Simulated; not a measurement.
# Cd2P2S6, PBE: a self-consistent calculation at fixed positions

Program: an electronic-structure code (development build), plane waves with its own PAW datasets. The cell matches entry 2101404 of the Crystallography Open Database, at 0.996 times its volume per atom.

## Input

Lengths are in Å, energies in eV and positions fractional. Keys for the starting density, mixing and convergence are left out.

```yaml
crystal:
  lattice:
    - [3.108083, 5.383356, 0.0]
    - [-3.108083, 5.383356, 0.0]
    - [-3.108083, 1.794449, 6.488493]
  atoms:
    - { symbol: Cd, position: [0.3291, 0.3418, 0.9873] }
    - { symbol: Cd, position: [0.67128, 0.65744, 0.01394] }
    - { symbol: P, position: [0.0567, 0.8866, 0.17] }
    - { symbol: P, position: [0.9424, 0.1152, 0.8271] }
    - { symbol: S, position: [0.7651, 0.1362, 0.2603] }
    - { symbol: S, position: [0.0987, 0.5048, 0.2603] }
    - { symbol: S, position: [0.3965, 0.8384, 0.2603] }
    - { symbol: S, position: [0.2303, 0.8648, 0.7413] }
    - { symbol: S, position: [0.9049, 0.489, 0.7413] }
    - { symbol: S, position: [0.6061, 0.1636, 0.7413] }
kpoints:
  mp_grid: { grid: [4, 4, 3], shift: [0.0, 0.5, 0.0] }
magnetization:
  spin_polarized: false
scf:
  occupations: { method: fermi_dirac }
  lower_state_search: "off"
hamiltonian:
  pseudopotentials: { kind: paw }
  xc: pbe
basis:
  ecutwfc: 420
```

## Result

- Free energy: -23436.6343 eV per cell, -2343.6634 eV per atom (its zero depends on the PAW datasets)
- Energy extrapolated to zero smearing: -23436.6343 eV per cell
- Valence electrons: 86
- k-points at the start of the run: 24
- Spin: not polarised

Electrons near each atom are the smooth valence density's integral over a sphere (radii in Å: Cd 1.40, P 1.39, S 1.32). The spheres may overlap, only waves up to 11 Å⁻¹ are summed, and the values aren't ionic charges.

| Atom | Electrons |
|---|---|
| Cd 1 | 18.66 |
| Cd 2 | 18.65 |
| P 3 | 5.44 |
| P 4 | 5.58 |
| S 5 | 5.41 |
| S 6 | 5.41 |
| S 7 | 5.41 |
| S 8 | 5.45 |
| S 9 | 5.45 |
| S 10 | 5.45 |

Long-wave Fourier components of the smooth valence density, as its integral over the cell times exp(-iG·r), in electrons:

| h k l | d, Å | Re | Im |
|---|---|---|---|
| 0 0 1 | 6.489 | 37.8 | -0.10 |
| 0 1 1 | 5.189 | -8.66 | 0.04 |
| 1 0 0 | 5.189 | -8.66 | 0.03 |
| 1 1 0 | 5.189 | -8.66 | -0.03 |
| 0 1 0 | 4.711 | -11.9 | -0.29 |
| 1 0 -1 | 4.711 | -11.9 | -0.30 |
| 1 1 1 | 4.711 | -11.9 | 0.30 |
| 1 1 -1 | 3.610 | -12.6 | -0.26 |
| 0 1 2 | 3.610 | -12.6 | 0.26 |
| 1 0 1 | 3.610 | -12.6 | 0.26 |
| 0 0 2 | 3.244 | 8.34 | -0.08 |
| 0 1 -1 | 3.155 | -18.8 | -0.10 |
| 1 0 -2 | 3.155 | -18.8 | -0.10 |
| 1 1 2 | 3.155 | -18.8 | 0.10 |

This state isn't known to be the ground state.
